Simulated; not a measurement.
# Au2Y2, PBE: a self-consistent calculation at fixed positions

Program: an electronic-structure code (development build), plane waves with its own PAW datasets. The cell is strained, with displaced atoms. It was generated, and needn't be a real material.

## Input

Lengths are in Å, energies in eV and positions fractional. Keys for the starting density, mixing and convergence are left out.

```yaml
crystal:
  lattice:
    - [6.926416, 0.007967, 0.010684]
    - [0.003984, 3.458139, 0.007645]
    - [0.005342, 0.007645, 3.458174]
  atoms:
    - { symbol: Au, position: [0.992918, 0.036539, 0.948438] }
    - { symbol: Au, position: [0.48861, 0.98758, 0.002247] }
    - { symbol: "Y", position: [0.261386, 0.548901, 0.490757] }
    - { symbol: "Y", position: [0.74801, 0.484299, 0.499411] }
kpoints:
  mp_grid: { grid: [3, 5, 5], shift: [0.5, 0.5, 0.5] }
magnetization:
  spin_polarized: false
scf:
  occupations: { method: fermi_dirac }
  lower_state_search: "off"
hamiltonian:
  pseudopotentials: { kind: paw }
  xc: pbe
basis:
  ecutwfc: 420
```

## Result

- Free energy: -33998.7961 eV per cell, -8499.6990 eV per atom (its zero depends on the PAW datasets)
- Energy extrapolated to zero smearing: -33998.7374 eV per cell
- Valence electrons: 60
- k-points at the start of the run: 38
- Spin: not polarised

Electrons near each atom are the smooth valence density's integral over a sphere (radii in Å: Au 1.40, Y 1.40). The spheres may overlap, only waves up to 11 Å⁻¹ are summed, and the values aren't ionic charges.

| Atom | Electrons |
|---|---|
| Au 1 | 17.98 |
| Au 2 | 18.05 |
| Y 3 | 9.03 |
| Y 4 | 9.00 |

Long-wave Fourier components of the smooth valence density, as its integral over the cell times exp(-iG·r), in electrons:

| h k l | d, Å | Re | Im |
|---|---|---|---|
| 1 0 0 | 6.926 | -0.75 | -0.45 |
| 2 0 0 | 3.463 | 14.0 | 3.81 |
| 0 0 1 | 3.458 | 13.4 | 3.64 |
| 0 1 0 | 3.458 | 14.0 | -0.71 |
| 1 0 1 | 3.098 | -0.64 | 3.68 |
| 1 1 0 | 3.097 | 2.54 | -4.39 |
| 1 -1 0 | 3.091 | -2.18 | 3.24 |
| 1 0 -1 | 3.090 | 0.32 | -4.41 |
| 2 0 1 | 2.451 | 26.0 | 4.79 |
| 0 1 1 | 2.451 | 26.7 | 0.92 |
| 2 1 0 | 2.450 | 26.1 | -0.48 |
| 2 -1 0 | 2.444 | 26.2 | 3.93 |
| 2 0 -1 | 2.443 | 26.3 | -1.42 |
| 0 1 -1 | 2.440 | 25.0 | -5.12 |

This state isn't known to be the ground state.
